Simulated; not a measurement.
# F4Cu8O4, PBE: a self-consistent calculation at fixed positions

Program: an electronic-structure code (development build), plane waves with its own PAW datasets. The cell is disordered. It was generated, and needn't be a real material.

## Input

Lengths are in Å, energies in eV and positions fractional. Keys for the starting density, mixing and convergence are left out.

```yaml
crystal:
  lattice:
    - [5.342063, 0.724363, 0.362842]
    - [0.372888, 6.250098, 0.831969]
    - [-0.052065, -0.542936, 6.138508]
  atoms:
    - { symbol: F, position: [0.171805, 0.512148, 0.895605] }
    - { symbol: F, position: [0.388274, 0.074222, 0.767681] }
    - { symbol: F, position: [0.892323, 0.602308, 0.57258] }
    - { symbol: F, position: [0.61181, 0.876347, 0.879923] }
    - { symbol: Cu, position: [0.780361, 0.454434, 0.947819] }
    - { symbol: Cu, position: [0.323938, 0.030635, 0.138868] }
    - { symbol: Cu, position: [0.927302, 0.274285, 0.436929] }
    - { symbol: Cu, position: [0.552144, 0.626767, 0.300691] }
    - { symbol: O, position: [0.774785, 0.157282, 0.762343] }
    - { symbol: O, position: [0.231995, 0.531875, 0.577909] }
    - { symbol: O, position: [0.539986, 0.574182, 0.662906] }
    - { symbol: O, position: [0.107026, 0.257269, 0.766611] }
    - { symbol: Cu, position: [0.824994, 0.033378, 0.10726] }
    - { symbol: Cu, position: [0.112535, 0.852194, 0.756137] }
    - { symbol: Cu, position: [0.677484, 0.939382, 0.521913] }
    - { symbol: Cu, position: [0.061994, 0.626788, 0.232804] }
kpoints:
  mp_grid: { grid: [4, 3, 3], shift: [0.5, 0.0, 0.0] }
magnetization:
  spin_polarized: false
scf:
  occupations: { method: fermi_dirac }
  lower_state_search: "off"
hamiltonian:
  pseudopotentials: { kind: paw }
  xc: pbe
basis:
  ecutwfc: 420
```

## Result

- Free energy: -58476.5133 eV per cell, -3654.7821 eV per atom (its zero depends on the PAW datasets)
- Energy extrapolated to zero smearing: -58476.3548 eV per cell
- Valence electrons: 204
- k-points at the start of the run: 18
- Spin: not polarised

Electrons near each atom are the smooth valence density's integral over a sphere (radii in Å: F 0.96, Cu 1.40, O 0.95). The spheres may overlap, only waves up to 11 Å⁻¹ are summed, and the values aren't ionic charges.

| Atom | Electrons |
|---|---|
| F 1 | 6.61 |
| F 2 | 6.64 |
| F 3 | 6.65 |
| F 4 | 6.66 |
| Cu 5 | 18.14 |
| Cu 6 | 18.08 |
| Cu 7 | 18.14 |
| Cu 8 | 18.18 |
| O 9 | 5.40 |
| O 10 | 5.32 |
| O 11 | 5.35 |
| O 12 | 5.32 |
| Cu 13 | 18.25 |
| Cu 14 | 18.04 |
| Cu 15 | 18.23 |
| Cu 16 | 18.18 |

Long-wave Fourier components of the smooth valence density, as its integral over the cell times exp(-iG·r), in electrons:

| h k l | d, Å | Re | Im |
|---|---|---|---|
| 0 1 0 | 6.185 | 8.31 | 15.9 |
| 0 0 1 | 6.152 | 3.20 | -3.56 |
| 1 0 0 | 5.290 | 22.5 | 24.1 |
| 1 1 0 | 4.483 | -3.45 | -13.8 |
| 0 1 1 | 4.440 | 12.7 | 1.44 |
| 0 1 -1 | 4.288 | 3.91 | -11.5 |
| 1 0 1 | 4.090 | 6.36 | -4.06 |
| 1 0 -1 | 3.936 | -3.87 | -12.0 |
| 1 1 1 | 3.728 | -1.91 | 1.28 |
| 1 -1 0 | 3.676 | -23.8 | 12.5 |
| 1 1 -1 | 3.527 | 10.3 | -6.39 |
| 1 -1 1 | 3.164 | 6.10 | -32.1 |
| 1 -1 -1 | 3.147 | -17.1 | -30.4 |
| 0 2 0 | 3.092 | 42.0 | -18.0 |

This state isn't known to be the ground state.
